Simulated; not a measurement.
# Cd6Y2, HSE06: a self-consistent calculation at fixed positions

Program: an electronic-structure code (development build), plane waves with its own PAW datasets. The cell is strained, with displaced atoms. It was generated, and needn't be a real material.

## Input

Lengths are in Å, energies in eV and positions fractional. Keys for the starting density, mixing and convergence are left out.

```yaml
crystal:
  lattice:
    - [3.462928, 5.348499, -0.011038]
    - [3.495412, -5.369561, -0.001278]
    - [0.008457, 0.004345, -4.804365]
  atoms:
    - { symbol: Cd, position: [0.84571, 0.172031, 0.734142] }
    - { symbol: Cd, position: [0.169649, 0.820549, 0.267355] }
    - { symbol: "Y", position: [0.340722, 0.623031, 0.747902] }
    - { symbol: "Y", position: [0.635634, 0.389783, 0.242751] }
    - { symbol: Cd, position: [0.307219, 0.126863, 0.766299] }
    - { symbol: Cd, position: [0.670114, 0.88283, 0.243751] }
    - { symbol: Cd, position: [0.110133, 0.317569, 0.236976] }
    - { symbol: Cd, position: [0.878964, 0.689201, 0.751003] }
kpoints:
  mp_grid: { grid: [2, 2, 3], shift: [0, 0, 0] }
magnetization:
  spin_polarized: false
scf:
  occupations: { method: fermi_dirac }
hamiltonian:
  pseudopotentials: { kind: paw }
  xc: hse06
basis:
  ecutwfc: 420
```

## Result

The hybrid ran on the mesh above. Its free energy and density were then corrected to a 3×3×4 mesh, by adding the change that a PBE run showed between the two meshes.

- Free energy: -57253.2084 eV per cell, -7156.6510 eV per atom (its zero depends on the PAW datasets)
- Valence electrons: 142
- k-points at the start of the run: 8
- Spin: not polarised

Electrons near each atom are the smooth valence density's integral over a sphere (radii in Å: Cd 1.40, Y 1.40). The spheres may overlap, only waves up to 11 Å⁻¹ are summed, and the values aren't ionic charges.

| Atom | Electrons |
|---|---|
| Cd 1 | 18.82 |
| Cd 2 | 18.83 |
| Y 3 | 8.85 |
| Y 4 | 8.81 |
| Cd 5 | 18.83 |
| Cd 6 | 18.83 |
| Cd 7 | 18.89 |
| Cd 8 | 18.86 |

Long-wave Fourier components of the smooth valence density, as the integral over the cell of the density times exp(-iG·r), in electrons:

| h k l | d, Å | Re | Im |
|---|---|---|---|
| 0 1 0 | 5.852 | 14.7 | 0.42 |
| 1 0 0 | 5.820 | 20.0 | -1.83 |
| 1 -1 0 | 5.359 | 2.83 | 2.93 |
| 0 0 1 | 4.804 | 0.62 | 0.03 |
| 0 1 1 | 3.717 | 11.0 | -1.32 |
| 1 0 1 | 3.712 | -9.80 | 2.17 |
| 0 1 -1 | 3.710 | -12.2 | -3.02 |
| 1 0 -1 | 3.698 | 6.55 | -4.50 |
| 1 -1 1 | 3.580 | 21.6 | 4.73 |
| 1 -1 -1 | 3.574 | -16.0 | -4.89 |
| 1 1 0 | 3.479 | -12.9 | -1.78 |
| 1 -2 0 | 3.186 | -23.0 | 5.04 |
| 2 -1 0 | 3.170 | -22.0 | 2.48 |
| 0 2 0 | 2.926 | -32.0 | -0.10 |

This state isn't known to be the ground state.
